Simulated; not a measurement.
# Cd2O2Cl2H2, r2SCAN +U: a self-consistent calculation at fixed positions

Program: an electronic-structure code (development build), plane waves with its own PAW datasets. The cell is strained, with displaced atoms. It was generated, and needn't be a real material.

## Input

Lengths are in Å, energies in eV and positions fractional. Keys for the starting density, mixing and convergence are left out.

```yaml
crystal:
  lattice:
    - [3.653602, 0.026135, 0.012497]
    - [-1.804168, 3.11484, -0.053762]
    - [0.034887, -0.153156, 10.525842]
  atoms:
    - { symbol: Cd, position: [0.332767, 0.701806, 0.007138] }
    - { symbol: Cd, position: [0.674247, 0.382392, 0.508636] }
    - { symbol: O, position: [0.964005, 0.985519, 0.091803] }
    - { symbol: O, position: [0.998934, 0.997833, 0.589164] }
    - { symbol: Cl, position: [0.32548, 0.692173, 0.334352] }
    - { symbol: Cl, position: [0.627037, 0.322658, 0.847932] }
    - { symbol: H, position: [0.999384, 0.99374, 0.172006] }
    - { symbol: H, position: [0.022755, 0.993322, 0.682909] }
kpoints:
  mp_grid: { grid: [6, 6, 2], shift: [0.5, 0.5, 0.5] }
magnetization:
  spin_polarized: false
scf:
  occupations: { method: fermi_dirac }
  lower_state_search: "off"
hamiltonian:
  pseudopotentials: { kind: paw }
  xc: r2scan
  hubbard:
    projectors: all-electron-ortho-atomic
    sites:
      - { species: Cd, l: d, u_eff: 8.1 }
      - { species: O, l: p, u_eff: 4.06 }
basis:
  ecutwfc: 500
```

## Result

- Free energy: -19874.3932 eV per cell, -2484.2992 eV per atom (its zero depends on the PAW datasets)
- Energy extrapolated to zero smearing: -19874.3932 eV per cell
- Valence electrons: 68
- k-points at the start of the run: 36
- Spin: not polarised

Electrons near each atom are the smooth valence density's integral over a sphere (radii in Å: Cd 1.40, O 0.95, Cl 1.28, H 0.66). The spheres may overlap, only waves up to 11 Å⁻¹ are summed, and the values aren't ionic charges.

| Atom | Electrons |
|---|---|
| Cd 1 | 18.61 |
| Cd 2 | 18.61 |
| O 3 | 6.02 |
| O 4 | 5.89 |
| Cl 5 | 6.22 |
| Cl 6 | 6.26 |
| H 7 | 1.41 |
| H 8 | 0.97 |

Eigenvalues of the Hubbard occupation matrices (for one spin):

- Cd 1 4d: 1.00 1.00 1.00 1.00 1.00
- Cd 2 4d: 1.00 1.00 1.00 1.00 1.00
- O 3 2p: 0.82 0.93 0.95
- O 4 2p: 0.78 0.93 0.95

Long-wave Fourier components of the smooth valence density, as its integral over the cell times exp(-iG·r), in electrons:

| h k l | d, Å | Re | Im |
|---|---|---|---|
| 0 0 1 | 10.522 | 0.49 | -0.21 |
| 0 0 2 | 5.261 | 33.3 | -4.41 |
| 0 0 3 | 3.507 | -0.02 | 1.39 |
| 1 0 0 | 3.175 | -7.30 | 0.66 |
| 1 -1 0 | 3.135 | -6.37 | -3.46 |
| 0 1 0 | 3.127 | -6.89 | 4.54 |
| 1 0 -1 | 3.047 | 4.17 | -19.1 |
| 1 0 1 | 3.032 | -6.58 | -20.5 |
| 0 1 -1 | 3.022 | -1.05 | 19.3 |
| 1 -1 1 | 3.022 | 1.41 | 21.4 |
| 1 -1 -1 | 2.987 | -11.6 | 18.9 |
| 0 1 1 | 2.973 | 12.2 | 18.0 |
| 1 0 -2 | 2.729 | -8.99 | 11.7 |
| 0 1 -2 | 2.724 | -9.62 | 12.6 |

This state isn't known to be the ground state.
